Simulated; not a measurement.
# Te6Cr2Ge2, PBE: a self-consistent calculation at fixed positions

Program: an electronic-structure code (development build), plane waves with its own PAW datasets. The cell is a slab in vacuum. It was generated, and needn't be a real material.

## Input

Lengths are in Å, energies in eV and positions fractional. Keys for the starting density, mixing and convergence are left out.

```yaml
crystal:
  lattice:
    - [6.992855, 0.0, 0.0]
    - [-3.349838, -7.086798, 0.0]
    - [0.0, 0.0, 17.787283]
  atoms:
    - { symbol: Te, position: [0.495057, 0.371306, 0.16584] }
    - { symbol: Te, position: [0.050183, 0.442778, 0.284663] }
    - { symbol: Te, position: [0.007511, 0.290498, 0.057024] }
    - { symbol: Te, position: [0.975473, 0.901737, 0.22643] }
    - { symbol: Te, position: [0.409434, 0.830099, 0.098709] }
    - { symbol: Te, position: [0.893812, 0.758412, 0.016686] }
    - { symbol: Cr, position: [0.25813, 0.211136, 0.296271] }
    - { symbol: Cr, position: [0.221736, 0.051385, 0.085368] }
    - { symbol: Ge, position: [0.631044, 0.950477, 0.210737] }
    - { symbol: Ge, position: [0.797218, 0.288954, 0.173064] }
kpoints:
  mp_grid: { grid: [3, 3, 1], shift: [0.5, 0.0, 0.0] }
magnetization:
  spin_polarized: false
scf:
  occupations: { method: fermi_dirac }
  lower_state_search: "off"
hamiltonian:
  pseudopotentials: { kind: paw }
  xc: pbe
basis:
  ecutwfc: 420
```

## Result

- Free energy: -57218.1002 eV per cell, -5721.8100 eV per atom (its zero depends on the PAW datasets)
- Energy extrapolated to zero smearing: -57217.7755 eV per cell
- Valence electrons: 152
- k-points at the start of the run: 5
- Spin: not polarised

Electrons near each atom are the smooth valence density's integral over a sphere (radii in Å: Te 1.40, Cr 1.40, Ge 1.40). The spheres may overlap, only waves up to 11 Å⁻¹ are summed, and the values aren't ionic charges.

| Atom | Electrons |
|---|---|
| Te 1 | 14.13 |
| Te 2 | 14.06 |
| Te 3 | 14.05 |
| Te 4 | 14.06 |
| Te 5 | 14.12 |
| Te 6 | 13.93 |
| Cr 7 | 12.87 |
| Cr 8 | 12.97 |
| Ge 9 | 12.96 |
| Ge 10 | 13.13 |

Long-wave Fourier components of the smooth valence density, as the integral over the cell of the density times exp(-iG·r), in electrons:

| h k l | d, Å | Re | Im |
|---|---|---|---|
| 0 0 1 | 17.787 | 67.8 | -107 |
| 0 0 2 | 8.894 | -28.4 | -59.6 |
| 0 1 0 | 7.087 | 16.8 | -19.0 |
| 0 1 1 | 6.583 | -9.00 | -7.29 |
| 0 1 -1 | 6.583 | 36.2 | 14.6 |
| 1 0 0 | 6.322 | 23.1 | -5.58 |
| 1 -1 0 | 6.219 | 5.45 | 0.19 |
| 1 0 1 | 5.957 | 3.37 | -5.54 |
| 1 0 -1 | 5.957 | 12.8 | 12.7 |
| 0 0 3 | 5.929 | -7.46 | 0.09 |
| 1 -1 1 | 5.871 | 4.43 | -6.44 |
| 1 -1 -1 | 5.871 | -3.79 | -4.04 |
| 0 1 2 | 5.542 | -3.71 | 4.14 |
| 0 1 -2 | 5.542 | 3.99 | 36.4 |

This state isn't known to be the ground state. Spin polarisation was switched off, and a magnetic state may lie much lower.
